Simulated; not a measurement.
# O2Se4Cr4, r2SCAN: a self-consistent calculation at fixed positions

Program: an electronic-structure code (development build), plane waves with its own PAW datasets. The cell is a known structure type with other elements put in, at an estimated volume. It was generated, and needn't be a real material.

## Input

Lengths are in Å, energies in eV and positions fractional. Keys for the starting density, mixing and convergence are left out.

```yaml
crystal:
  lattice:
    - [5.05253921, 3.12760462, 0.0]
    - [5.05253921, -3.12760462, 0.0]
    - [0.0, 0.0, -5.52332311]
  atoms:
    - { symbol: O, position: [0.2127, 0.7873, 0.77] }
    - { symbol: O, position: [0.7873, 0.2127, 0.27] }
    - { symbol: Se, position: [0.3279, 0.0257, 0.7185] }
    - { symbol: Se, position: [0.6721, 0.9743, 0.2185] }
    - { symbol: Se, position: [0.9743, 0.6721, 0.7185] }
    - { symbol: Se, position: [0.0257, 0.3279, 0.2185] }
    - { symbol: Cr, position: [0.3419, 0.0961, 0.3733] }
    - { symbol: Cr, position: [0.6581, 0.9039, 0.8733] }
    - { symbol: Cr, position: [0.9039, 0.6581, 0.3733] }
    - { symbol: Cr, position: [0.0961, 0.3419, 0.8733] }
kpoints:
  mp_grid: { grid: [4, 4, 3], shift: [0.5, 0.5, 0.5] }
magnetization:
  spin_polarized: false
scf:
  occupations: { method: gaussian, width: 0.0115 }
  lower_state_search: "off"
hamiltonian:
  pseudopotentials: { kind: paw }
  xc: r2scan
basis:
  ecutwfc: 500
```

## Result

- Free energy: -36553.5584 eV per cell, -3655.3558 eV per atom (its zero depends on the PAW datasets)
- Energy extrapolated to zero smearing: -36553.5576 eV per cell
- Valence electrons: 132
- k-points at the start of the run: 12
- Spin: not polarised

Electrons near each atom are the smooth valence density's integral over a sphere (radii in Å: O 0.95, Se 1.40, Cr 1.40). The spheres may overlap, only waves up to 11 Å⁻¹ are summed, and the values aren't ionic charges.

| Atom | Electrons |
|---|---|
| O 1 | 5.72 |
| O 2 | 5.72 |
| Se 3 | 17.04 |
| Se 4 | 17.04 |
| Se 5 | 17.04 |
| Se 6 | 17.04 |
| Cr 7 | 15.18 |
| Cr 8 | 15.18 |
| Cr 9 | 15.18 |
| Cr 10 | 15.18 |

Long-wave Fourier components of the smooth valence density, as its integral over the cell times exp(-iG·r), in electrons:

| h k l | d, Å | Re | Im |
|---|---|---|---|
| 1 0 0 | 5.319 | 23.4 | 0.00 |
| 0 1 0 | 5.319 | 23.4 | 0.00 |
| 1 1 0 | 5.053 | -66.7 | 0.00 |
| 0 1 1 | 3.831 | -23.1 | -6.28 |
| 0 1 -1 | 3.831 | 23.1 | -6.28 |
| 1 0 1 | 3.831 | 23.1 | 6.28 |
| 1 0 -1 | 3.831 | -23.1 | 6.28 |
| 1 -1 0 | 3.128 | -21.1 | 0.00 |
| 1 2 0 | 2.966 | -37.8 | 0.00 |
| 2 1 0 | 2.966 | -37.8 | 0.00 |
| 0 0 2 | 2.762 | -46.4 | 21.7 |
| 1 -1 1 | 2.722 | 16.3 | 31.8 |
| 1 -1 -1 | 2.722 | -16.3 | 31.8 |
| 2 0 0 | 2.659 | -0.13 | 0.00 |

This state isn't known to be the ground state.
